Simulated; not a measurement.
# In4Zr2, PBE0: a self-consistent calculation at fixed positions

Program: an electronic-structure code (development build), plane waves with its own PAW datasets. The cell is a crystal's, with a point defect. It was generated, and needn't be a real material.

## Input

Lengths are in Å, energies in eV and positions fractional. Keys for the starting density, mixing and convergence are left out.

```yaml
crystal:
  lattice:
    - [4.086831, -2.6e-05, 5.1e-05]
    - [2.043466, -8.075518, 0.000165]
    - [-5.1e-05, 7.0e-05, -4.055882]
  atoms:
    - { symbol: In, position: [0.878991, 0.478292, 0.768379] }
    - { symbol: In, position: [0.332699, 0.506724, 0.271297] }
    - { symbol: In, position: [0.088329, 0.789044, 0.818493] }
    - { symbol: Zr, position: [0.819807, 0.181872, 0.201625] }
    - { symbol: In, position: [0.432705, 0.080659, 0.777961] }
    - { symbol: Zr, position: [0.612257, 0.858062, 0.235741] }
kpoints:
  mp_grid: { grid: [3, 1, 3], shift: [0, 0, 0] }
magnetization:
  spin_polarized: false
scf:
  occupations: { method: fermi_dirac }
hamiltonian:
  pseudopotentials: { kind: paw }
  xc: pbe0
basis:
  ecutwfc: 420
```

## Result

The hybrid ran on the mesh above. Its free energy and density were then corrected to a 5×3×5 mesh, by adding the change that a PBE run showed between the two meshes.

- Free energy: -30773.8157 eV per cell, -5128.9693 eV per atom (its zero depends on the PAW datasets)
- Valence electrons: 76
- k-points at the start of the run: 5
- Spin: not polarised

Electrons near each atom are the smooth valence density's integral over a sphere (radii in Å: In 1.40, Zr 1.40). The spheres may overlap, only waves up to 11 Å⁻¹ are summed, and the values aren't ionic charges.

| Atom | Electrons |
|---|---|
| In 1 | 11.55 |
| In 2 | 11.60 |
| In 3 | 11.75 |
| Zr 4 | 9.98 |
| In 5 | 11.86 |
| Zr 6 | 10.21 |

Long-wave Fourier components of the smooth valence density, as its integral over the cell times exp(-iG·r), in electrons:

| h k l | d, Å | Re | Im |
|---|---|---|---|
| 0 1 0 | 8.075 | 0.87 | 3.25 |
| 0 0 1 | 4.056 | 8.52 | 2.46 |
| 0 2 0 | 4.038 | 8.37 | 0.05 |
| 1 1 0 | 3.962 | -3.38 | 6.44 |
| 1 0 0 | 3.962 | -1.17 | 1.66 |
| 0 1 -1 | 3.624 | 6.35 | -0.96 |
| 0 1 1 | 3.624 | 1.10 | 3.38 |
| 1 2 0 | 3.255 | -11.7 | 0.43 |
| 1 -1 0 | 3.255 | -14.2 | -0.44 |
| 0 2 -1 | 2.862 | -5.15 | -2.27 |
| 0 2 1 | 2.861 | -1.53 | 2.11 |
| 1 1 -1 | 2.834 | -4.46 | 11.1 |
| 1 0 -1 | 2.834 | -0.68 | -8.56 |
| 1 0 1 | 2.834 | 6.26 | 10.9 |

This state isn't known to be the ground state.
